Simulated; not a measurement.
# Zn2P2Sr, r2SCAN: a self-consistent calculation at fixed positions

Program: an electronic-structure code (development build), plane waves with its own PAW datasets. The cell is a known structure type with other elements put in, at an estimated volume. It was generated, and needn't be a real material.

## Input

Lengths are in Å, energies in eV and positions fractional. Keys for the starting density, mixing and convergence are left out.

```yaml
crystal:
  lattice:
    - [2.048452, 3.548022, 0.0]
    - [-2.048452, 3.548022, 0.0]
    - [0.0, 0.0, 6.935718]
  atoms:
    - { symbol: Zn, position: [0.3333, 0.3334, 0.6318] }
    - { symbol: Zn, position: [0.6667, 0.6666, 0.3682] }
    - { symbol: P, position: [0.3333, 0.3334, 0.2606] }
    - { symbol: P, position: [0.6667, 0.6666, 0.7394] }
    - { symbol: Sr, position: [0.0, 0.0, 0.0] }
kpoints:
  mp_grid: { grid: [5, 5, 3], shift: [0.0, 0.0, 0.0] }
magnetization:
  spin_polarized: false
scf:
  occupations: { method: tetrahedron }
  lower_state_search: "off"
hamiltonian:
  pseudopotentials: { kind: paw }
  xc: r2scan
basis:
  ecutwfc: 500
```

## Result

- Free energy: -11728.8371 eV per cell, -2345.7674 eV per atom (its zero depends on the PAW datasets)
- Valence electrons: 44
- k-points at the start of the run: 24
- Spin: not polarised

Electrons near each atom are the smooth valence density's integral over a sphere (radii in Å: Zn 1.40, P 1.39, Sr 1.40). The spheres may overlap, only waves up to 11 Å⁻¹ are summed, and the values aren't ionic charges.

| Atom | Electrons |
|---|---|
| Zn 1 | 11.28 |
| Zn 2 | 11.28 |
| P 3 | 4.68 |
| P 4 | 4.68 |
| Sr 5 | 8.14 |

Long-wave Fourier components of the smooth valence density, as its integral over the cell times exp(-iG·r), in electrons:

| h k l | d, Å | Re | Im |
|---|---|---|---|
| 0 0 1 | 6.936 | -7.17 | 0.00 |
| 0 1 0 | 3.548 | -6.14 | 0.00 |
| 1 0 0 | 3.548 | -6.13 | 0.00 |
| 1 1 0 | 3.548 | -6.13 | 0.00 |
| 0 0 2 | 3.468 | -0.96 | 0.00 |
| 0 1 1 | 3.159 | 18.4 | 0.00 |
| 0 1 -1 | 3.159 | 3.38 | 0.00 |
| 1 0 1 | 3.159 | 18.4 | 0.00 |
| 1 0 -1 | 3.159 | 3.37 | 0.00 |
| 1 1 1 | 3.159 | 3.37 | 0.00 |
| 1 1 -1 | 3.159 | 18.4 | 0.00 |
| 0 1 2 | 2.480 | -7.50 | 0.00 |
| 0 1 -2 | 2.480 | 18.1 | 0.00 |
| 1 0 2 | 2.480 | -7.51 | 0.00 |

This state isn't known to be the ground state.
